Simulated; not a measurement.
# K2LiAlF6, r2SCAN0: a self-consistent calculation at fixed positions

Program: an electronic-structure code (development build), plane waves with its own PAW datasets. The cell matches entry 6000427 of the Crystallography Open Database, at 1.026 times its volume per atom.

## Input

Lengths are in Å, energies in eV and positions fractional. Keys for the starting density, mixing and convergence are left out.

```yaml
crystal:
  lattice:
    - [0.0, 3.954728, 3.954728]
    - [3.954728, 0.0, 3.954728]
    - [3.954728, 3.954728, 0.0]
  atoms:
    - { symbol: K, position: [0.25, 0.25, 0.25] }
    - { symbol: K, position: [0.75, 0.75, 0.75] }
    - { symbol: Li, position: [0.5, 0.5, 0.5] }
    - { symbol: Al, position: [0.0, 0.0, 0.0] }
    - { symbol: F, position: [0.7689, 0.2311, 0.2311] }
    - { symbol: F, position: [0.2311, 0.7689, 0.2311] }
    - { symbol: F, position: [0.2311, 0.7689, 0.7689] }
    - { symbol: F, position: [0.7689, 0.2311, 0.7689] }
    - { symbol: F, position: [0.2311, 0.2311, 0.7689] }
    - { symbol: F, position: [0.7689, 0.7689, 0.2311] }
kpoints:
  mp_grid: { grid: [2, 2, 2], shift: [0, 0, 0] }
magnetization:
  spin_polarized: false
scf:
  occupations: { method: fermi_dirac }
hamiltonian:
  pseudopotentials: { kind: paw }
  xc: r2scan0
basis:
  ecutwfc: 500
```

## Result

The hybrid ran on the mesh above. Its free energy and density were then corrected to a 4×4×4 mesh, by adding the change that an r2SCAN run showed between the two meshes.

- Free energy: -8703.7563 eV per cell, -870.3756 eV per atom (its zero depends on the PAW datasets)
- Valence electrons: 66
- k-points at the start of the run: 3
- Spin: not polarised

Electrons near each atom are the smooth valence density's integral over a sphere (radii in Å: K 1.40, Li 1.40, Al 1.40, F 0.96). The spheres may overlap, only waves up to 11 Å⁻¹ are summed, and the values aren't ionic charges.

| Atom | Electrons |
|---|---|
| K 1 | 7.85 |
| K 2 | 7.85 |
| Li 3 | 2.90 |
| Al 4 | 4.39 |
| F 5 | 6.81 |
| F 6 | 6.81 |
| F 7 | 6.81 |
| F 8 | 6.81 |
| F 9 | 6.81 |
| F 10 | 6.81 |

Long-wave Fourier components of the smooth valence density, as its integral over the cell times exp(-iG·r), in electrons:

| h k l | d, Å | Re | Im |
|---|---|---|---|
| 0 0 1 | 4.566 | 3.58 | 0.00 |
| 0 1 0 | 4.566 | 3.58 | 0.00 |
| 1 0 0 | 4.566 | 3.58 | 0.00 |
| 1 1 1 | 4.566 | 3.58 | 0.00 |
| 0 1 1 | 3.955 | 3.32 | 0.00 |
| 1 0 1 | 3.955 | 3.32 | 0.00 |
| 1 1 0 | 3.955 | 3.32 | 0.00 |
| 0 1 -1 | 2.796 | 1.37 | 0.00 |
| 1 0 -1 | 2.796 | 1.37 | 0.00 |
| 1 1 2 | 2.796 | 1.37 | 0.00 |
| 1 2 1 | 2.796 | 1.37 | 0.00 |
| 1 -1 0 | 2.796 | 1.37 | 0.00 |
| 2 1 1 | 2.796 | 1.37 | 0.00 |
| 0 1 2 | 2.385 | -2.65 | 0.00 |

This state isn't known to be the ground state.
